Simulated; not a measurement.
# Lu4K4S8Se, PBE: a self-consistent calculation at fixed positions

Program: an electronic-structure code (development build), plane waves with its own PAW datasets. The cell is a crystal's, with a point defect. It was generated, and needn't be a real material.

## Input

Lengths are in Å, energies in eV and positions fractional. Keys for the starting density, mixing and convergence are left out.

```yaml
crystal:
  lattice:
    - [6.068588, 3.363138, -0.148045]
    - [-4.191854, 6.979378, 0.059465]
    - [-2.223494, 1.15296, 7.551758]
  atoms:
    - { symbol: Lu, position: [0.261423, 0.128089, 0.488548] }
    - { symbol: Lu, position: [0.248068, 0.636573, 0.497345] }
    - { symbol: Lu, position: [0.756038, 0.387253, 0.505437] }
    - { symbol: Lu, position: [0.757824, 0.869016, 0.503156] }
    - { symbol: K, position: [0.998637, 0.996382, 0.998141] }
    - { symbol: K, position: [0.001579, 0.505992, 0.00011] }
    - { symbol: K, position: [0.50725, 0.245417, 0.011595] }
    - { symbol: K, position: [0.503523, 0.758762, 0.999829] }
    - { symbol: S, position: [0.143606, 0.317624, 0.710736] }
    - { symbol: S, position: [0.11298, 0.817385, 0.705951] }
    - { symbol: S, position: [0.613764, 0.080402, 0.712129] }
    - { symbol: S, position: [0.613082, 0.563967, 0.705458] }
    - { symbol: S, position: [0.390492, 0.430468, 0.298243] }
    - { symbol: S, position: [0.369989, 0.929306, 0.293177] }
    - { symbol: S, position: [0.886315, 0.171532, 0.28591] }
    - { symbol: S, position: [0.900037, 0.673939, 0.296768] }
    - { symbol: Se, position: [0.488543, 0.897895, 0.647117] }
kpoints:
  mp_grid: { grid: [3, 3, 3], shift: [0.5, 0.0, 0.5] }
magnetization:
  spin_polarized: false
scf:
  occupations: { method: methfessel_paxton, width: 0.0659 }
  lower_state_search: "off"
hamiltonian:
  pseudopotentials: { kind: paw }
  xc: pbe
basis:
  ecutwfc: 420
```

## Result

- Free energy: -77788.1779 eV per cell, -4575.7752 eV per atom (its zero depends on the PAW datasets)
- Energy extrapolated to zero smearing: -77788.1779 eV per cell
- Valence electrons: 200
- k-points at the start of the run: 14
- Spin: not polarised

Electrons near each atom are the smooth valence density's integral over a sphere (radii in Å: Lu 1.40, K 1.40, S 1.32, Se 1.40). The spheres may overlap, only waves up to 11 Å⁻¹ are summed, and the values aren't ionic charges.

| Atom | Electrons |
|---|---|
| Lu 1 | 23.00 |
| Lu 2 | 22.80 |
| Lu 3 | 22.72 |
| Lu 4 | 22.96 |
| K 5 | 7.87 |
| K 6 | 7.85 |
| K 7 | 7.87 |
| K 8 | 7.92 |
| S 9 | 5.31 |
| S 10 | 5.40 |
| S 11 | 6.06 |
| S 12 | 5.39 |
| S 13 | 5.36 |
| S 14 | 5.41 |
| S 15 | 5.32 |
| S 16 | 5.39 |
| Se 17 | 16.27 |

Long-wave Fourier components of the smooth valence density, as its integral over the cell times exp(-iG·r), in electrons:

| h k l | d, Å | Re | Im |
|---|---|---|---|
| 0 1 0 | 7.826 | 11.5 | 11.7 |
| 0 0 1 | 7.507 | -80.9 | 10.6 |
| 1 0 0 | 6.806 | -14.0 | -1.97 |
| 0 1 1 | 6.355 | -12.7 | -0.10 |
| 1 0 -1 | 5.607 | 10.2 | 13.1 |
| 1 1 0 | 5.186 | -12.0 | -8.30 |
| 1 -1 0 | 5.086 | -11.8 | 1.70 |
| 1 -1 -1 | 5.028 | 12.7 | 9.08 |
| 0 1 -1 | 4.801 | 2.53 | -14.5 |
| 1 0 1 | 4.619 | 5.64 | -9.50 |
| 1 1 1 | 4.338 | 13.5 | -1.35 |
| 1 1 -1 | 4.199 | 1.32 | 13.5 |
| 0 2 1 | 3.940 | -12.9 | -4.63 |
| 0 2 0 | 3.913 | 1.68 | 11.6 |

This state isn't known to be the ground state.
